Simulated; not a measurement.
# Ge2Ni2O8, a composed functional: a self-consistent calculation at fixed positions

Program: an electronic-structure code (development build), plane waves with its own PAW datasets. The cell is a known structure type with other elements put in, at an estimated volume. It was generated, and needn't be a real material.

## Input

Lengths are in Å, energies in eV and positions fractional. Keys for the starting density, mixing and convergence are left out.

```yaml
crystal:
  lattice:
    - [-3.26894118, 3.26894118, 2.95044728]
    - [3.26894118, -3.26894118, 2.95044728]
    - [3.26894118, 3.26894118, -2.95044728]
  atoms:
    - { symbol: Ge, position: [0.375, 0.625, 0.75] }
    - { symbol: Ge, position: [0.625, 0.375, 0.25] }
    - { symbol: Ni, position: [0.875, 0.125, 0.75] }
    - { symbol: Ni, position: [0.125, 0.875, 0.25] }
    - { symbol: O, position: [0.2627, 0.1964, 0.0663] }
    - { symbol: O, position: [0.1964, 0.6301, 0.9337] }
    - { symbol: O, position: [0.6301, 0.1964, 0.4337] }
    - { symbol: O, position: [0.1964, 0.2627, 0.5663] }
    - { symbol: O, position: [0.7373, 0.8036, 0.9337] }
    - { symbol: O, position: [0.8036, 0.7373, 0.4337] }
    - { symbol: O, position: [0.3699, 0.8036, 0.5663] }
    - { symbol: O, position: [0.8036, 0.3699, 0.0663] }
kpoints:
  mp_grid: { grid: [4, 4, 4], shift: [0.0, 0.0, 0.0] }
magnetization:
  spin_polarized: false
scf:
  occupations: { method: fermi_dirac }
  lower_state_search: "off"
hamiltonian:
  pseudopotentials: { kind: paw }
  xc: { exchange: r2scan, correlation: pbe }
basis:
  ecutwfc: 500
```

## Result

- Free energy: -24825.8528 eV per cell, -2068.8211 eV per atom (its zero depends on the PAW datasets)
- Energy extrapolated to zero smearing: -24825.7167 eV per cell
- Valence electrons: 112
- k-points at the start of the run: 13
- Spin: not polarised

Electrons near each atom are the smooth valence density's integral over a sphere (radii in Å: Ge 1.40, Ni 1.38, O 0.95). The spheres may overlap, only waves up to 11 Å⁻¹ are summed, and the values aren't ionic charges.

| Atom | Electrons |
|---|---|
| Ge 1 | 17.38 |
| Ge 2 | 17.38 |
| Ni 3 | 17.19 |
| Ni 4 | 17.19 |
| O 5 | 5.82 |
| O 6 | 5.82 |
| O 7 | 5.82 |
| O 8 | 5.82 |
| O 9 | 5.82 |
| O 10 | 5.82 |
| O 11 | 5.82 |
| O 12 | 5.82 |

Long-wave Fourier components of the smooth valence density, as its integral over the cell times exp(-iG·r), in electrons:

| h k l | d, Å | Re | Im |
|---|---|---|---|
| 0 1 0 | 4.380 | 4.70 | 0.00 |
| 0 1 -1 | 4.380 | -4.70 | 0.00 |
| 1 0 0 | 4.380 | 4.70 | 0.00 |
| 1 0 -1 | 4.380 | 4.70 | 0.00 |
| 1 -1 1 | 3.269 | -53.4 | 0.00 |
| 1 -1 -1 | 3.269 | 53.4 | 0.00 |
| 0 1 -2 | 2.620 | 4.72 | 0.00 |
| 1 0 1 | 2.620 | 4.72 | 0.00 |
| 0 1 1 | 2.620 | -4.72 | 0.00 |
| 1 0 -2 | 2.620 | 4.72 | 0.00 |
| 1 -2 0 | 2.620 | 4.72 | 0.00 |
| 1 -2 1 | 2.620 | 4.72 | 0.00 |
| 2 -1 0 | 2.620 | 4.72 | 0.00 |
| 2 -1 -1 | 2.620 | -4.72 | 0.00 |

This state isn't known to be the ground state.
